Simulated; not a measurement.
# Ag4Rb2, r2SCAN0: a self-consistent calculation at fixed positions

Program: an electronic-structure code (development build), plane waves with its own PAW datasets. The cell is a known structure type with other elements put in, at an estimated volume. It was generated, and needn't be a real material.

## Input

Lengths are in Å, energies in eV and positions fractional. Keys for the starting density, mixing and convergence are left out.

```yaml
crystal:
  lattice:
    - [4.624028, 0.0, 0.0]
    - [0.0, 7.552579, 0.0]
    - [-1.541001, 0.0, 8.720091]
  atoms:
    - { symbol: Ag, position: [0.5, 0.0, 0.5] }
    - { symbol: Ag, position: [0.5, 0.5, 0.5] }
    - { symbol: Rb, position: [0.25, 0.25, 0.25] }
    - { symbol: Rb, position: [0.75, 0.75, 0.75] }
    - { symbol: Ag, position: [0.875, 0.375, 0.875] }
    - { symbol: Ag, position: [0.125, 0.875, 0.125] }
kpoints:
  mp_grid: { grid: [3, 2, 1], shift: [0, 0, 0] }
magnetization:
  spin_polarized: false
scf:
  occupations: { method: gaussian, width: 0.0211 }
hamiltonian:
  pseudopotentials: { kind: paw }
  xc: r2scan0
basis:
  ecutwfc: 500
```

## Result

The hybrid ran on the mesh above. Its free energy and density were then corrected to a 4×3×2 mesh, by adding the change that an r2SCAN run showed between the two meshes.

- Free energy: -36962.6466 eV per cell, -6160.4411 eV per atom (its zero depends on the PAW datasets)
- Valence electrons: 94
- k-points at the start of the run: 4
- Spin: not polarised

Electrons near each atom are the smooth valence density's integral over a sphere (radii in Å: Ag 1.40, Rb 1.40). The spheres may overlap, only waves up to 11 Å⁻¹ are summed, and the values aren't ionic charges.

| Atom | Electrons |
|---|---|
| Ag 1 | 17.92 |
| Ag 2 | 17.92 |
| Rb 3 | 7.49 |
| Rb 4 | 7.49 |
| Ag 5 | 17.89 |
| Ag 6 | 17.89 |

Long-wave Fourier components of the smooth valence density, as its integral over the cell times exp(-iG·r), in electrons:

| h k l | d, Å | Re | Im |
|---|---|---|---|
| 0 0 1 | 8.720 | -10.5 | 0.00 |
| 0 1 1 | 5.709 | 3.31 | -16.9 |
| 0 1 -1 | 5.709 | -3.31 | 16.9 |
| 1 0 0 | 4.553 | -9.24 | 0.00 |
| 0 0 2 | 4.360 | 19.5 | 0.00 |
| 1 0 -1 | 4.360 | 74.0 | 0.00 |
| 1 1 0 | 3.900 | 3.84 | -14.8 |
| 1 -1 0 | 3.900 | -3.84 | -14.8 |
| 0 2 0 | 3.776 | 18.6 | 29.1 |
| 0 1 2 | 3.776 | 20.5 | -20.6 |
| 0 1 -2 | 3.776 | -20.5 | 20.6 |
| 1 0 1 | 3.776 | 18.6 | 0.00 |
| 0 2 1 | 3.465 | -27.6 | 19.6 |
| 0 2 -1 | 3.465 | -27.6 | 19.6 |

This state isn't known to be the ground state.
